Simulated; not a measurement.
# EuS2Cu, HSE06: a self-consistent calculation at fixed positions

Program: an electronic-structure code (development build), plane waves with its own PAW datasets. The cell is a known structure type with other elements put in, at an estimated volume. It was generated, and needn't be a real material.

## Input

Lengths are in Å, energies in eV and positions fractional. Keys for the starting density, mixing and convergence are left out.

```yaml
crystal:
  lattice:
    - [1.84405, 3.193988, 0.0]
    - [-1.84405, 3.193988, 0.0]
    - [-1.84405, 1.06466, 6.820215]
  atoms:
    - { symbol: Eu, position: [0.5, 0.0, 0.5], spin: 7.0 }
    - { symbol: S, position: [0.2319, 0.5362, 0.6957] }
    - { symbol: S, position: [0.7681, 0.4638, 0.3043] }
    - { symbol: Cu, position: [0.0, 0.0, 0.0], spin: 1.0 }
kpoints:
  mp_grid: { grid: [6, 6, 3], shift: [0, 0, 0] }
magnetization:
  spin_polarized: true
scf:
  occupations: { method: fermi_dirac }
hamiltonian:
  pseudopotentials: { kind: paw }
  xc: hse06
basis:
  ecutwfc: 420
```

## Result

- Free energy: -17199.8480 eV per cell, -4299.9620 eV per atom (its zero depends on the PAW datasets)
- Energy extrapolated to zero smearing: -17199.8479 eV per cell
- Valence electrons: 48
- k-points at the start of the run: 34
- Spin: collinear
- Total spin moment of the cell: about 6.0 μB

Electrons near each atom are the smooth valence density's integral over a sphere (radii in Å: Eu 1.40, S 1.32, Cu 1.40). The spheres may overlap, only waves up to 11 Å⁻¹ are summed, and the values aren't ionic charges. The spin moments are the program's own, from other spheres that don't overlap.

| Atom | Electrons | Spin moment, μB |
|---|---|---|
| Eu 1 | 15.13 | 5.98 |
| S 2 | 5.60 | -0.04 |
| S 3 | 5.60 | -0.04 |
| Cu 4 | 17.89 | -0.01 |

Long-wave Fourier components of the smooth valence density, as its integral over the cell times exp(-iG·r), in electrons:

| h k l | d, Å | Re | Im |
|---|---|---|---|
| 0 0 1 | 6.820 | -0.44 | 0.00 |
| 0 0 2 | 3.410 | 21.0 | 0.00 |
| 0 1 1 | 3.156 | 5.63 | 0.00 |
| 1 1 0 | 3.156 | 5.63 | 0.00 |
| 1 0 0 | 3.156 | 5.63 | 0.00 |
| 0 1 0 | 3.049 | 19.0 | 0.00 |
| 1 1 1 | 3.049 | 19.0 | 0.00 |
| 1 0 -1 | 3.049 | 19.0 | 0.00 |
| 0 1 2 | 2.709 | 26.6 | 0.00 |
| 1 0 1 | 2.709 | 26.6 | 0.00 |
| 1 1 -1 | 2.709 | 26.6 | 0.00 |
| 0 1 -1 | 2.518 | 7.51 | 0.00 |
| 1 1 2 | 2.518 | 7.51 | 0.00 |
| 1 0 -2 | 2.518 | 7.51 | 0.00 |

This state isn't known to be the ground state.
